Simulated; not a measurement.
# Zn2LaNbO6, r2SCAN: a self-consistent calculation at fixed positions

Program: an electronic-structure code (development build), plane waves with its own PAW datasets. The cell is a known structure type with other elements put in, at an estimated volume. It was generated, and needn't be a real material.

## Input

Lengths are in Å, energies in eV and positions fractional. Keys for the starting density, mixing and convergence are left out.

```yaml
crystal:
  lattice:
    - [1.587662, 2.75447, 4.4706]
    - [1.587662, -2.75447, 4.4706]
    - [3.175469, 0.0, -4.4706]
  atoms:
    - { symbol: Zn, position: [0.2524, 0.2524, 0.7546] }
    - { symbol: Zn, position: [0.7476, 0.7476, 0.2454] }
    - { symbol: La, position: [0.0, 0.0, 0.0] }
    - { symbol: Nb, position: [0.5, 0.5, 0.5] }
    - { symbol: O, position: [0.281, 0.281, 0.356] }
    - { symbol: O, position: [0.719, 0.719, 0.644] }
    - { symbol: O, position: [0.274, 0.758, 0.7323] }
    - { symbol: O, position: [0.242, 0.726, 0.2677] }
    - { symbol: O, position: [0.726, 0.242, 0.2677] }
    - { symbol: O, position: [0.758, 0.274, 0.7323] }
kpoints:
  mp_grid: { grid: [4, 4, 4], shift: [0.5, 0.5, 0.5] }
magnetization:
  spin_polarized: false
scf:
  occupations: { method: fermi_dirac, width: 0.012 }
  lower_state_search: "off"
hamiltonian:
  pseudopotentials: { kind: paw }
  xc: r2scan
basis:
  ecutwfc: 500
```

## Result

- Free energy: -20886.7531 eV per cell, -2088.6753 eV per atom (its zero depends on the PAW datasets)
- Energy extrapolated to zero smearing: -20886.7528 eV per cell
- Valence electrons: 84
- k-points at the start of the run: 20
- Spin: not polarised

Electrons near each atom are the smooth valence density's integral over a sphere (radii in Å: Zn 1.40, La 1.40, Nb 1.40, O 0.95). The spheres may overlap, only waves up to 11 Å⁻¹ are summed, and the values aren't ionic charges.

| Atom | Electrons |
|---|---|
| Zn 1 | 10.60 |
| Zn 2 | 10.60 |
| La 3 | 9.04 |
| Nb 4 | 14.67 |
| O 5 | 5.93 |
| O 6 | 5.93 |
| O 7 | 5.92 |
| O 8 | 5.92 |
| O 9 | 5.92 |
| O 10 | 5.92 |

Long-wave Fourier components of the smooth valence density, as its integral over the cell times exp(-iG·r), in electrons:

| h k l | d, Å | Re | Im |
|---|---|---|---|
| 0 1 0 | 4.493 | -5.81 | 0.00 |
| 1 0 0 | 4.493 | -5.81 | 0.00 |
| 0 0 1 | 4.489 | -10.9 | 0.00 |
| 1 1 -1 | 4.471 | -6.03 | 0.00 |
| 0 1 -1 | 3.886 | 5.20 | 0.00 |
| 1 0 -1 | 3.886 | 5.20 | 0.00 |
| 1 1 0 | 3.883 | 6.47 | 0.00 |
| 1 -1 0 | 2.755 | 17.0 | 0.00 |
| 1 0 1 | 2.751 | 20.0 | 0.00 |
| 0 1 1 | 2.751 | 20.0 | 0.00 |
| 1 2 -1 | 2.743 | 17.3 | 0.00 |
| 2 1 -1 | 2.743 | 17.3 | 0.00 |
| 1 1 -2 | 2.742 | 14.8 | 0.00 |
| 1 -1 1 | 2.348 | -5.06 | 0.00 |

This state isn't known to be the ground state.
